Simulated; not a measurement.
# Y3Cl9Mn3, r2SCAN: a self-consistent calculation at fixed positions

Program: an electronic-structure code (development build), plane waves with its own PAW datasets. The cell is a slab in vacuum. It was generated, and needn't be a real material.

## Input

Lengths are in Å, energies in eV and positions fractional. Keys for the starting density, mixing and convergence are left out.

```yaml
crystal:
  lattice:
    - [7.012274, 0.0, 0.0]
    - [3.64635, 6.145317, 0.0]
    - [0.0, 0.0, 24.74949308]
  atoms:
    - { symbol: "Y", position: [0.940913, 0.007177, 0.58950979] }
    - { symbol: "Y", position: [0.648705, 0.6455, 0.48218422] }
    - { symbol: Cl, position: [0.48595, 0.985369, 0.59695686] }
    - { symbol: Cl, position: [0.467741, 0.490973, 0.5951624] }
    - { symbol: Cl, position: [0.00921, 0.480465, 0.60333016] }
    - { symbol: Cl, position: [0.154266, 0.648611, 0.4666182] }
    - { symbol: Cl, position: [0.62567, 0.200616, 0.46445004] }
    - { symbol: Cl, position: [0.205553, 0.109629, 0.47400502] }
    - { symbol: "Y", position: [0.999083, 0.966478, 0.35478091] }
    - { symbol: Mn, position: [0.309721, 0.303191, 0.4003114] }
    - { symbol: Mn, position: [0.308022, 0.343795, 0.65655862] }
    - { symbol: Mn, position: [0.315048, 0.262634, 0.54177301] }
    - { symbol: Cl, position: [0.490188, 0.442967, 0.34344138] }
    - { symbol: Cl, position: [0.930918, 0.495602, 0.35132696] }
    - { symbol: Cl, position: [0.426551, 0.030957, 0.35871303] }
kpoints:
  mp_grid: { grid: [3, 3, 1], shift: [0.5, 0.5, 0.0] }
magnetization:
  spin_polarized: false
scf:
  occupations: { method: fermi_dirac }
  lower_state_search: "off"
hamiltonian:
  pseudopotentials: { kind: paw }
  xc: r2scan
efield:
  axis: 3
  dipole_correction: true
basis:
  ecutwfc: 500
```

## Result

- Free energy: -33045.7101 eV per cell, -2203.0473 eV per atom (its zero depends on the PAW datasets)
- Energy extrapolated to zero smearing: -33045.3666 eV per cell
- Valence electrons: 141
- k-points at the start of the run: 5
- Spin: not polarised

Electrons near each atom are the smooth valence density's integral over a sphere (radii in Å: Y 1.40, Cl 1.28, Mn 1.40). The spheres may overlap, only waves up to 11 Å⁻¹ are summed, and the values aren't ionic charges.

| Atom | Electrons |
|---|---|
| Y 1 | 8.56 |
| Y 2 | 8.55 |
| Cl 3 | 6.28 |
| Cl 4 | 6.20 |
| Cl 5 | 6.28 |
| Cl 6 | 6.17 |
| Cl 7 | 6.20 |
| Cl 8 | 6.25 |
| Y 9 | 8.52 |
| Mn 10 | 14.70 |
| Mn 11 | 14.16 |
| Mn 12 | 14.41 |
| Cl 13 | 6.19 |
| Cl 14 | 6.15 |
| Cl 15 | 6.43 |

Long-wave Fourier components of the smooth valence density, as its integral over the cell times exp(-iG·r), in electrons:

| h k l | d, Å | Re | Im |
|---|---|---|---|
| 0 0 1 | 24.750 | -111 | -5.25 |
| 0 0 2 | 12.375 | 42.6 | 4.05 |
| 0 0 3 | 8.250 | 16.7 | 3.16 |
| 0 0 4 | 6.187 | -35.1 | -9.56 |
| 1 1 0 | 6.150 | -25.4 | 26.2 |
| 0 1 0 | 6.145 | -10.3 | -37.9 |
| 1 0 0 | 6.031 | -14.7 | -36.4 |
| 1 1 1 | 5.969 | 14.4 | -24.2 |
| 1 1 -1 | 5.969 | 27.2 | -13.2 |
| 0 1 1 | 5.964 | 10.8 | 24.8 |
| 0 1 -1 | 5.964 | 2.30 | 33.1 |
| 1 0 1 | 5.859 | 17.7 | 25.4 |
| 1 0 -1 | 5.859 | 7.32 | 30.4 |
| 1 1 2 | 5.508 | -3.54 | 6.69 |

This state isn't known to be the ground state.
